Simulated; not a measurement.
# Tl2S4Bi2, RPBE with spin-orbit coupling: a self-consistent calculation at fixed positions

Program: an electronic-structure code (development build), plane waves with its own PAW datasets. The cell is a known structure type with other elements put in, then strained and with its atoms displaced. It was generated, and needn't be a real material.

## Input

Lengths are in Å, energies in eV and positions fractional. Keys for the starting density, mixing and convergence are left out.

```yaml
crystal:
  lattice:
    - [0.047157, 6.052649, -0.059415]
    - [6.038292, 0.047157, 0.03015]
    - [3.012545, 3.109377, -6.063545]
  atoms:
    - { symbol: Tl, position: [0.460522, 0.455559, 0.052552] }
    - { symbol: Tl, position: [0.299561, 0.752688, 0.473866] }
    - { symbol: S, position: [0.356903, 0.33313, 0.732155] }
    - { symbol: S, position: [0.637906, 0.116493, 0.259971] }
    - { symbol: S, position: [0.968079, 0.954589, 0.75157] }
    - { symbol: S, position: [0.023997, 0.644343, 0.253692] }
    - { symbol: Bi, position: [0.964464, 0.969503, 0.032671] }
    - { symbol: Bi, position: [0.73269, 0.25774, 0.48166] }
kpoints:
  mp_grid: { grid: [4, 4, 3], shift: [0.0, 0.5, 0.5] }
magnetization:
  noncollinear: true
  spin_orbit: true
scf:
  occupations: { method: fermi_dirac }
hamiltonian:
  pseudopotentials: { kind: paw_fr }
  xc: rpbe
basis:
  ecutwfc: 420
```

## Result

- Free energy: -51513.3935 eV per cell, -6439.1742 eV per atom (its zero depends on the PAW datasets)
- Energy extrapolated to zero smearing: -51513.3569 eV per cell
- Valence electrons: 80
- k-points at the start of the run: 24
- Spin: spinor wavefunctions, with every site's spin moment under 0.01 μB

Electrons near each atom are the smooth valence density's integral over a sphere (radii in Å: Tl 1.40, S 1.32, Bi 1.40). The spheres may overlap, only waves up to 11 Å⁻¹ are summed, and the values aren't ionic charges.

| Atom | Electrons |
|---|---|
| Tl 1 | 11.28 |
| Tl 2 | 11.39 |
| S 3 | 5.42 |
| S 4 | 5.69 |
| S 5 | 5.62 |
| S 6 | 5.76 |
| Bi 7 | 13.54 |
| Bi 8 | 13.06 |

Long-wave Fourier components of the smooth valence density, as its integral over the cell times exp(-iG·r), in electrons:

| h k l | d, Å | Re | Im |
|---|---|---|---|
| 0 0 1 | 6.048 | -1.58 | -9.14 |
| 1 0 1 | 5.455 | 11.8 | 0.10 |
| 0 1 0 | 5.424 | 4.04 | -4.24 |
| 0 1 1 | 5.380 | 5.68 | 4.13 |
| 1 0 0 | 5.370 | 0.37 | 2.07 |
| 1 1 1 | 4.308 | 2.01 | 6.87 |
| 1 -1 0 | 4.241 | 1.69 | -2.08 |
| 1 1 2 | 3.520 | 33.8 | -9.07 |
| 1 -1 1 | 3.507 | 32.1 | 9.61 |
| 1 1 0 | 3.498 | 32.2 | 16.7 |
| 1 -1 -1 | 3.438 | 33.3 | -10.8 |
| 1 0 2 | 3.386 | -4.43 | 2.18 |
| 0 1 -1 | 3.369 | -0.40 | -0.63 |
| 0 1 2 | 3.337 | -1.95 | 1.71 |

This state isn't known to be the ground state.
